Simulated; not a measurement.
# Yb4Ge4Ir4, PBE: a self-consistent calculation at fixed positions

Program: an electronic-structure code (development build), plane waves with its own PAW datasets. The cell is strained, with displaced atoms. It was generated, and needn't be a real material.

## Input

Lengths are in Å, energies in eV and positions fractional. Keys for the starting density, mixing and convergence are left out.

```yaml
crystal:
  lattice:
    - [6.651724, -0.101575, 0.050154]
    - [-0.063805, 4.124512, 0.019426]
    - [0.056587, 0.034892, 7.76813]
  atoms:
    - { symbol: Yb, position: [0.970077, 0.272355, 0.695166] }
    - { symbol: Yb, position: [0.529085, 0.7605, 0.19493] }
    - { symbol: Yb, position: [0.485583, 0.23653, 0.802314] }
    - { symbol: Yb, position: [0.021918, 0.742264, 0.316584] }
    - { symbol: Ge, position: [0.203578, 0.258257, 0.125711] }
    - { symbol: Ge, position: [0.294983, 0.735397, 0.618171] }
    - { symbol: Ge, position: [0.717008, 0.253755, 0.392369] }
    - { symbol: Ge, position: [0.794635, 0.733385, 0.895887] }
    - { symbol: Ir, position: [0.344592, 0.232772, 0.445479] }
    - { symbol: Ir, position: [0.164159, 0.773541, 0.944826] }
    - { symbol: Ir, position: [0.828542, 0.255601, 0.065565] }
    - { symbol: Ir, position: [0.658884, 0.772616, 0.549001] }
kpoints:
  mp_grid: { grid: [3, 5, 3], shift: [0.5, 0.0, 0.5] }
magnetization:
  spin_polarized: false
scf:
  occupations: { method: fermi_dirac }
  lower_state_search: "off"
hamiltonian:
  pseudopotentials: { kind: paw }
  xc: pbe
basis:
  ecutwfc: 420
```

## Result

- Free energy: -120109.3525 eV per cell, -10009.1127 eV per atom (its zero depends on the PAW datasets)
- Energy extrapolated to zero smearing: -120109.0622 eV per cell
- Valence electrons: 220
- k-points at the start of the run: 23
- Spin: not polarised

Electrons near each atom are the smooth valence density's integral over a sphere (radii in Å: Yb 1.40, Ge 1.40, Ir 1.40). The spheres may overlap, only waves up to 11 Å⁻¹ are summed, and the values aren't ionic charges.

| Atom | Electrons |
|---|---|
| Yb 1 | 22.18 |
| Yb 2 | 22.21 |
| Yb 3 | 22.20 |
| Yb 4 | 22.20 |
| Ge 5 | 13.34 |
| Ge 6 | 13.44 |
| Ge 7 | 13.56 |
| Ge 8 | 13.43 |
| Ir 9 | 16.15 |
| Ir 10 | 16.10 |
| Ir 11 | 16.18 |
| Ir 12 | 16.19 |

Long-wave Fourier components of the smooth valence density, as its integral over the cell times exp(-iG·r), in electrons:

| h k l | d, Å | Re | Im |
|---|---|---|---|
| 0 0 1 | 7.767 | -2.68 | -1.40 |
| 1 0 0 | 6.649 | -0.86 | 3.88 |
| 1 0 1 | 5.089 | 8.96 | -0.36 |
| 1 0 -1 | 5.014 | 7.67 | 1.60 |
| 0 1 0 | 4.123 | 0.83 | -0.06 |
| 0 0 2 | 3.884 | -12.9 | 0.42 |
| 0 1 1 | 3.656 | 24.0 | -0.71 |
| 0 1 -1 | 3.627 | -23.5 | 1.71 |
| 1 -1 0 | 3.553 | -9.09 | -1.87 |
| 1 1 0 | 3.457 | -5.03 | -1.34 |
| 1 0 2 | 3.376 | -7.37 | 3.90 |
| 1 0 -2 | 3.332 | 8.26 | -0.49 |
| 2 0 0 | 3.324 | 11.1 | -0.60 |
| 1 -1 -1 | 3.232 | -1.62 | 2.43 |

This state isn't known to be the ground state.
